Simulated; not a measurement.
# Sr2Mn2Al5, BLYP: a self-consistent calculation at fixed positions

Program: an electronic-structure code (development build), plane waves with its own PAW datasets. The cell is a crystal's, with a point defect. It was generated, and needn't be a real material.

## Input

Lengths are in Å, energies in eV and positions fractional. Keys for the starting density, mixing and convergence are left out.

```yaml
crystal:
  lattice:
    - [4.152071, -0.033514, -4.158221]
    - [-0.019775, 4.180099, 0.013739]
    - [4.125844, -0.006036, 4.131994]
  atoms:
    - { symbol: Sr, position: [0.00258, 0.992585, 0.009336] }
    - { symbol: Sr, position: [0.518892, 0.995873, 0.512839] }
    - { symbol: Mn, position: [0.005212, 0.508621, 0.502801] }
    - { symbol: Mn, position: [0.500665, 0.500473, 0.998112] }
    - { symbol: Al, position: [0.740384, 0.503837, 0.251344] }
    - { symbol: Al, position: [0.008846, 0.00484, 0.490532] }
    - { symbol: Al, position: [0.495568, 0.009608, 0.997478] }
    - { symbol: Al, position: [0.238556, 0.498923, 0.264585] }
    - { symbol: Al, position: [0.757558, 0.499718, 0.76147] }
kpoints:
  mp_grid: { grid: [3, 4, 3], shift: [0.0, 0.5, 0.5] }
magnetization:
  spin_polarized: false
scf:
  occupations: { method: fermi_dirac, width: 0.1239 }
  lower_state_search: "off"
hamiltonian:
  pseudopotentials: { kind: paw }
  xc: blyp
basis:
  ecutwfc: 420
```

## Result

- Free energy: -17621.6982 eV per cell, -1957.9665 eV per atom (its zero depends on the PAW datasets)
- Energy extrapolated to zero smearing: -17621.6083 eV per cell
- Valence electrons: 65
- k-points at the start of the run: 18
- Spin: not polarised

Electrons near each atom are the smooth valence density's integral over a sphere (radii in Å: Sr 1.40, Mn 1.40, Al 1.40). The spheres may overlap, only waves up to 11 Å⁻¹ are summed, and the values aren't ionic charges.

| Atom | Electrons |
|---|---|
| Sr 1 | 8.37 |
| Sr 2 | 8.37 |
| Mn 3 | 15.78 |
| Mn 4 | 15.72 |
| Al 5 | 3.09 |
| Al 6 | 3.01 |
| Al 7 | 2.99 |
| Al 8 | 3.15 |
| Al 9 | 3.06 |

Long-wave Fourier components of the smooth valence density, as its integral over the cell times exp(-iG·r), in electrons:

| h k l | d, Å | Re | Im |
|---|---|---|---|
| 1 0 0 | 5.876 | 0.17 | 2.27 |
| 0 0 1 | 5.839 | -0.04 | -1.51 |
| 0 1 0 | 4.180 | -13.5 | 1.09 |
| 1 0 -1 | 4.145 | -13.5 | 0.74 |
| 1 0 1 | 4.139 | -16.3 | -1.04 |
| 1 -1 0 | 3.425 | 0.03 | -0.87 |
| 0 1 -1 | 3.402 | 0.00 | -1.19 |
| 0 1 1 | 3.396 | 0.03 | 0.16 |
| 1 1 0 | 3.388 | -0.03 | 0.62 |
| 1 -1 1 | 2.955 | 29.4 | -1.62 |
| 1 -1 -1 | 2.953 | 28.6 | -0.12 |
| 2 0 0 | 2.938 | 29.3 | -2.14 |
| 1 1 -1 | 2.934 | 28.4 | -0.58 |
| 1 1 1 | 2.927 | 29.2 | -2.01 |

This state isn't known to be the ground state.
